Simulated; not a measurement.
# SbInTe3, PBE: a self-consistent calculation at fixed positions

Program: an electronic-structure code (development build), plane waves with its own PAW datasets. The cell is a known structure type with other elements put in, then strained and with its atoms displaced. It was generated, and needn't be a real material.

## Input

Lengths are in Å, energies in eV and positions fractional. Keys for the starting density, mixing and convergence are left out.

```yaml
crystal:
  lattice:
    - [3.571517, 6.19443, 0.003935]
    - [-3.576731, 6.19744, 0.003288]
    - [0.000653, 0.004205, 7.220321]
  atoms:
    - { symbol: Sb, position: [0.319308, 0.329685, 0.511802] }
    - { symbol: In, position: [0.028511, 0.983346, 0.367995] }
    - { symbol: Te, position: [0.020851, 0.629867, 0.238546] }
    - { symbol: Te, position: [0.335548, 0.000403, 0.229137] }
    - { symbol: Te, position: [0.665098, 0.357821, 0.288661] }
kpoints:
  mp_grid: { grid: [3, 3, 3], shift: [0.0, 0.5, 0.0] }
magnetization:
  spin_polarized: false
scf:
  occupations: { method: fermi_dirac, width: 0.1051 }
  lower_state_search: "off"
hamiltonian:
  pseudopotentials: { kind: paw }
  xc: pbe
basis:
  ecutwfc: 420
```

## Result

- Free energy: -33021.0013 eV per cell, -6604.2003 eV per atom (its zero depends on the PAW datasets)
- Energy extrapolated to zero smearing: -33020.9910 eV per cell
- Valence electrons: 76
- k-points at the start of the run: 14
- Spin: not polarised

Electrons near each atom are the smooth valence density's integral over a sphere (radii in Å: Sb 1.40, In 1.40, Te 1.40). The spheres may overlap, only waves up to 11 Å⁻¹ are summed, and the values aren't ionic charges.

| Atom | Electrons |
|---|---|
| Sb 1 | 12.85 |
| In 2 | 11.62 |
| Te 3 | 14.05 |
| Te 4 | 14.13 |
| Te 5 | 14.02 |

Long-wave Fourier components of the smooth valence density, as its integral over the cell times exp(-iG·r), in electrons:

| h k l | d, Å | Re | Im |
|---|---|---|---|
| 0 0 1 | 7.220 | -21.6 | -50.2 |
| 1 1 0 | 6.196 | 1.92 | 6.83 |
| 0 1 0 | 6.194 | 0.46 | -10.8 |
| 1 0 0 | 6.190 | 5.02 | -15.3 |
| 1 1 1 | 4.705 | -7.63 | -15.2 |
| 0 1 1 | 4.702 | 2.93 | 8.29 |
| 1 0 1 | 4.701 | -2.56 | -0.07 |
| 0 1 -1 | 4.700 | 0.64 | 16.4 |
| 1 1 -1 | 4.699 | -0.70 | -2.70 |
| 1 0 -1 | 4.698 | 2.28 | 14.9 |
| 0 0 2 | 3.610 | -21.5 | 8.18 |
| 1 2 0 | 3.578 | 3.07 | -25.6 |
| 2 1 0 | 3.575 | 3.88 | 28.8 |
| 1 -1 0 | 3.574 | 0.67 | -27.8 |

This state isn't known to be the ground state.
